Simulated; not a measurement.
# Al2N6Ti8, a composed functional: a self-consistent calculation at fixed positions

Program: an electronic-structure code (development build), plane waves with its own PAW datasets. The cell is disordered. It was generated, and needn't be a real material.

## Input

Lengths are in Å, energies in eV and positions fractional. Keys for the starting density, mixing and convergence are left out.

```yaml
crystal:
  lattice:
    - [5.255112, 0.048455, 0.699047]
    - [0.055602, 5.48212, 0.99295]
    - [-0.37873, 0.703558, 6.676842]
  atoms:
    - { symbol: Al, position: [0.739666, 0.974354, 0.448791] }
    - { symbol: Al, position: [0.456607, 0.590349, 0.133032] }
    - { symbol: "N", position: [0.415535, 0.145174, 0.654377] }
    - { symbol: "N", position: [0.430605, 0.403603, 0.451382] }
    - { symbol: Ti, position: [0.052298, 0.295687, 0.427936] }
    - { symbol: Ti, position: [0.256653, 0.795298, 0.524951] }
    - { symbol: Ti, position: [0.756429, 0.001243, 0.802284] }
    - { symbol: Ti, position: [0.785954, 0.498542, 0.695737] }
    - { symbol: Ti, position: [0.91362, 0.572317, 0.057544] }
    - { symbol: Ti, position: [0.313434, 0.411294, 0.861046] }
    - { symbol: Ti, position: [0.985159, 0.081762, 0.116092] }
    - { symbol: Ti, position: [0.482166, 0.021556, 0.154472] }
    - { symbol: "N", position: [0.131605, 0.712687, 0.25546] }
    - { symbol: "N", position: [0.218171, 0.831221, 0.986201] }
    - { symbol: "N", position: [0.748816, 0.73408, 0.292661] }
    - { symbol: "N", position: [0.150606, 0.092994, 0.802955] }
kpoints:
  mp_grid: { grid: [4, 4, 3], shift: [0.0, 0.0, 0.5] }
magnetization:
  spin_polarized: false
scf:
  occupations: { method: fermi_dirac }
  lower_state_search: "off"
hamiltonian:
  pseudopotentials: { kind: paw }
  xc: { exchange: { pbe: 0.88, rpw86: 0.12 }, correlation: pbe }
basis:
  ecutwfc: 420
```

## Result

- Free energy: -23394.9271 eV per cell, -1462.1829 eV per atom (its zero depends on the PAW datasets)
- Energy extrapolated to zero smearing: -23394.7177 eV per cell
- Valence electrons: 132
- k-points at the start of the run: 26
- Spin: not polarised

Electrons near each atom are the smooth valence density's integral over a sphere (radii in Å: Al 1.40, N 1.02, Ti 1.40). The spheres may overlap, only waves up to 11 Å⁻¹ are summed, and the values aren't ionic charges.

| Atom | Electrons |
|---|---|
| Al 1 | 2.97 |
| Al 2 | 3.02 |
| N 3 | 4.83 |
| N 4 | 4.73 |
| Ti 5 | 11.15 |
| Ti 6 | 10.96 |
| Ti 7 | 11.29 |
| Ti 8 | 10.93 |
| Ti 9 | 11.49 |
| Ti 10 | 11.26 |
| Ti 11 | 11.57 |
| Ti 12 | 11.38 |
| N 13 | 4.93 |
| N 14 | 4.96 |
| N 15 | 4.85 |
| N 16 | 4.92 |

Long-wave Fourier components of the smooth valence density, as its integral over the cell times exp(-iG·r), in electrons:

| h k l | d, Å | Re | Im |
|---|---|---|---|
| 0 0 1 | 6.442 | 7.64 | 1.32 |
| 0 1 0 | 5.348 | 4.78 | -2.01 |
| 1 0 0 | 5.285 | 13.2 | -6.89 |
| 0 1 1 | 4.824 | 15.7 | -4.87 |
| 1 0 1 | 4.227 | 1.48 | -0.86 |
| 1 0 -1 | 3.958 | 8.17 | 12.5 |
| 1 1 0 | 3.801 | -7.66 | -1.73 |
| 1 -1 0 | 3.719 | -3.21 | -1.11 |
| 1 1 1 | 3.694 | -10.4 | 12.8 |
| 0 1 -1 | 3.648 | -0.57 | 7.16 |
| 1 -1 -1 | 3.445 | 1.66 | -8.05 |
| 0 0 2 | 3.221 | -1.17 | -5.44 |
| 0 1 2 | 3.176 | -0.43 | -6.09 |
| 1 -1 1 | 3.035 | 4.50 | 4.62 |

This state isn't known to be the ground state.
